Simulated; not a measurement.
# SLa, r2SCAN: a self-consistent calculation at fixed positions

Program: an electronic-structure code (development build), plane waves with its own PAW datasets. The system is an isolated atom, molecule or cluster in a periodic box.

## Input

Lengths are in Å, energies in eV and positions fractional. Keys for the starting density, mixing and convergence are left out.

```yaml
crystal:
  lattice:
    - [7.708633, 0.0, 0.0]
    - [0.0, 10.820427, 0.0]
    - [0.0, 0.0, 9.076196]
  atoms:
    - { symbol: S, position: [0.477963815, 0.631069813, 0.581971806], spin: 0.14 }
    - { symbol: La, position: [0.522036185, 0.368930187, 0.418028194] }
kpoints:
  mp_grid: { grid: [1, 1, 1], shift: [0.0, 0.0, 0.0] }
magnetization:
  spin_polarized: true
scf:
  occupations: { method: gaussian, width: 0.1976 }
  lower_state_search: "off"
hamiltonian:
  pseudopotentials: { kind: paw }
  xc: r2scan
basis:
  ecutwfc: 500
```

## Result

- Free energy: -7167.0847 eV per cell, -3583.5424 eV per atom (its zero depends on the PAW datasets)
- Valence electrons: 17
- Spin: collinear
- Total spin moment of the cell: about -1.0 μB

Electrons near each atom are the smooth valence density's integral over a sphere (radii in Å: S 1.32, La 1.40). The spheres may overlap, only waves up to 11 Å⁻¹ are summed, and the values aren't ionic charges. The spin moments are the program's own, from other spheres that don't overlap.

| Atom | Electrons | Spin moment, μB |
|---|---|---|
| S 1 | 4.96 | 0.49 |
| La 2 | 8.12 | -0.62 |

Long-wave Fourier components of the smooth valence density, as its integral over the cell times exp(-iG·r), in electrons:

| h k l | d, Å | Re | Im |
|---|---|---|---|
| 0 1 0 | 10.820 | -10.7 | -2.38 |
| 0 0 1 | 9.076 | -13.3 | -1.58 |
| 1 0 0 | 7.709 | -14.1 | 0.36 |
| 0 1 1 | 6.954 | 3.37 | 2.71 |
| 0 1 -1 | 6.954 | 13.5 | 0.97 |
| 1 1 0 | 6.278 | 10.3 | 1.59 |
| 1 -1 0 | 6.278 | 7.70 | -2.07 |
| 1 0 1 | 5.875 | 11.9 | 0.93 |
| 1 0 -1 | 5.875 | 10.3 | -1.54 |
| 0 2 0 | 5.410 | -0.81 | 2.54 |
| 1 1 1 | 5.163 | -4.45 | -2.11 |
| 1 1 -1 | 5.163 | -11.9 | -0.42 |
| 1 -1 1 | 5.163 | -10.9 | 1.08 |
| 1 -1 -1 | 5.163 | -1.32 | 2.26 |

This state isn't known to be the ground state.
